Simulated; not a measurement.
# Cr2AlB2, r2SCAN0: a self-consistent calculation at fixed positions

Program: an electronic-structure code (development build), plane waves with its own PAW datasets. The cell matches entry 4343334 of the Crystallography Open Database, at 0.969 times its volume per atom.

## Input

Lengths are in Å, energies in eV and positions fractional. Keys for the starting density, mixing and convergence are left out.

```yaml
crystal:
  lattice:
    - [1.45320618, 5.46754416, 0.0]
    - [1.45320618, -5.46754416, 0.0]
    - [0.0, 0.0, -2.93629479]
  atoms:
    - { symbol: Cr, position: [0.14686, 0.85314, 0.0], spin: 3.0 }
    - { symbol: Cr, position: [0.85314, 0.14686, 0.0], spin: 3.0 }
    - { symbol: Al, position: [0.5, 0.5, 0.5] }
    - { symbol: B, position: [0.29401, 0.70599, 0.5] }
    - { symbol: B, position: [0.70599, 0.29401, 0.5] }
kpoints:
  mp_grid: { grid: [6, 6, 6], shift: [0, 0, 0] }
magnetization:
  spin_polarized: true
scf:
  occupations: { method: fermi_dirac }
hamiltonian:
  pseudopotentials: { kind: paw }
  xc: r2scan0
basis:
  ecutwfc: 500
```

## Result

- Free energy: -7615.5898 eV per cell, -1523.1180 eV per atom (its zero depends on the PAW datasets)
- Energy extrapolated to zero smearing: -7615.5856 eV per cell
- Valence electrons: 37
- k-points at the start of the run: 52
- Spin: collinear
- Total spin moment of the cell: about 4.6 μB

Electrons near each atom are the smooth valence density's integral over a sphere (radii in Å: Cr 1.40, Al 1.40, B 1.15). The spheres may overlap, only waves up to 11 Å⁻¹ are summed, and the values aren't ionic charges. The spin moments are the program's own, from other spheres that don't overlap.

| Atom | Electrons | Spin moment, μB |
|---|---|---|
| Cr 1 | 14.20 | 2.02 |
| Cr 2 | 14.22 | 2.47 |
| Al 3 | 2.69 | -0.05 |
| B 4 | 3.58 | -0.15 |
| B 5 | 3.58 | -0.15 |

Long-wave Fourier components of the smooth valence density, as its integral over the cell times exp(-iG·r), in electrons:

| h k l | d, Å | Re | Im |
|---|---|---|---|
| 1 -1 0 | 5.468 | -8.85 | 0.02 |
| 0 0 1 | 2.936 | 15.4 | 0.00 |
| 0 1 0 | 2.809 | 9.76 | -0.03 |
| 1 0 0 | 2.809 | 9.76 | 0.03 |
| 2 -2 0 | 2.734 | -13.6 | -0.06 |
| 1 -1 1 | 2.587 | -2.97 | 0.00 |
| 1 -1 -1 | 2.587 | -2.97 | 0.00 |
| 2 -1 0 | 2.272 | -12.8 | 0.02 |
| 1 -2 0 | 2.272 | -12.8 | 0.02 |
| 0 1 1 | 2.030 | 8.24 | -0.01 |
| 0 1 -1 | 2.030 | 8.24 | -0.01 |
| 1 0 1 | 2.030 | 8.24 | 0.01 |
| 1 0 -1 | 2.030 | 8.24 | 0.01 |
| 2 -2 1 | 2.001 | -11.5 | -0.02 |

This state isn't known to be the ground state.
